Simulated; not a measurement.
# Li4Zn2Sn2Se8, PBE: a self-consistent calculation at fixed positions

Program: an electronic-structure code (development build), plane waves with its own PAW datasets. The cell is a slab in vacuum. It was generated, and needn't be a real material.

## Input

Lengths are in Å, energies in eV and positions fractional. Keys for the starting density, mixing and convergence are left out.

```yaml
crystal:
  lattice:
    - [8.627168, 0.0, 0.0]
    - [0.040096, 6.867724, 0.0]
    - [0.0, 0.0, 18.623682]
  atoms:
    - { symbol: Li, position: [0.359378, 0.377208, 0.065022] }
    - { symbol: Li, position: [0.86206, 0.854848, 0.331406] }
    - { symbol: Li, position: [0.099849, 0.357051, 0.260995] }
    - { symbol: Li, position: [0.602468, 0.875599, 0.126305] }
    - { symbol: Zn, position: [0.611252, 0.363379, 0.264234] }
    - { symbol: Zn, position: [0.117728, 0.851054, 0.121775] }
    - { symbol: Sn, position: [0.357453, 0.848123, 0.326832] }
    - { symbol: Sn, position: [0.860773, 0.366511, 0.072581] }
    - { symbol: Se, position: [0.363092, 0.462076, 0.318713] }
    - { symbol: Se, position: [0.857563, 0.989364, 0.069999] }
    - { symbol: Se, position: [0.605383, 0.482371, 0.134055] }
    - { symbol: Se, position: [0.116415, 0.974479, 0.260845] }
    - { symbol: Se, position: [0.851413, 0.459628, 0.334514] }
    - { symbol: Se, position: [0.357212, 0.996411, 0.060487] }
    - { symbol: Se, position: [0.610812, 0.990976, 0.266262] }
    - { symbol: Se, position: [0.099576, 0.494648, 0.121474] }
kpoints:
  mp_grid: { grid: [2, 3, 1], shift: [0.5, 0.0, 0.0] }
magnetization:
  spin_polarized: false
scf:
  occupations: { method: fermi_dirac }
  lower_state_search: "off"
hamiltonian:
  pseudopotentials: { kind: paw }
  xc: pbe
basis:
  ecutwfc: 420
```

## Result

- Free energy: -63265.7280 eV per cell, -3954.1080 eV per atom (its zero depends on the PAW datasets)
- Energy extrapolated to zero smearing: -63265.5340 eV per cell
- Valence electrons: 192
- k-points at the start of the run: 3
- Spin: not polarised

Electrons near each atom are the smooth valence density's integral over a sphere (radii in Å: Li 1.40, Zn 1.40, Sn 1.40, Se 1.40). The spheres may overlap, only waves up to 11 Å⁻¹ are summed, and the values aren't ionic charges.

| Atom | Electrons |
|---|---|
| Li 1 | 2.56 |
| Li 2 | 2.46 |
| Li 3 | 2.62 |
| Li 4 | 2.65 |
| Zn 5 | 11.18 |
| Zn 6 | 11.08 |
| Sn 7 | 12.14 |
| Sn 8 | 12.23 |
| Se 9 | 14.93 |
| Se 10 | 14.94 |
| Se 11 | 14.99 |
| Se 12 | 14.97 |
| Se 13 | 14.86 |
| Se 14 | 14.89 |
| Se 15 | 14.96 |
| Se 16 | 15.10 |

Long-wave Fourier components of the smooth valence density, as the integral over the cell of the density times exp(-iG·r), in electrons:

| h k l | d, Å | Re | Im |
|---|---|---|---|
| 0 0 1 | 18.624 | 50.2 | -142 |
| 0 0 2 | 9.312 | -40.3 | -33.6 |
| 1 0 0 | 8.627 | -0.96 | 0.22 |
| 1 0 1 | 7.828 | 13.4 | 9.42 |
| 1 0 -1 | 7.828 | 15.1 | -2.96 |
| 0 1 0 | 6.868 | -0.96 | -3.42 |
| 0 1 1 | 6.444 | 10.2 | 1.51 |
| 0 1 -1 | 6.444 | 12.8 | -9.00 |
| 1 0 2 | 6.329 | 20.5 | -15.9 |
| 1 0 -2 | 6.329 | 12.8 | 20.7 |
| 0 0 3 | 6.208 | 36.0 | -24.2 |
| 0 1 2 | 5.527 | 5.15 | -6.63 |
| 0 1 -2 | 5.527 | 7.73 | 5.01 |
| 1 1 0 | 5.388 | 21.3 | -13.9 |

This state isn't known to be the ground state.
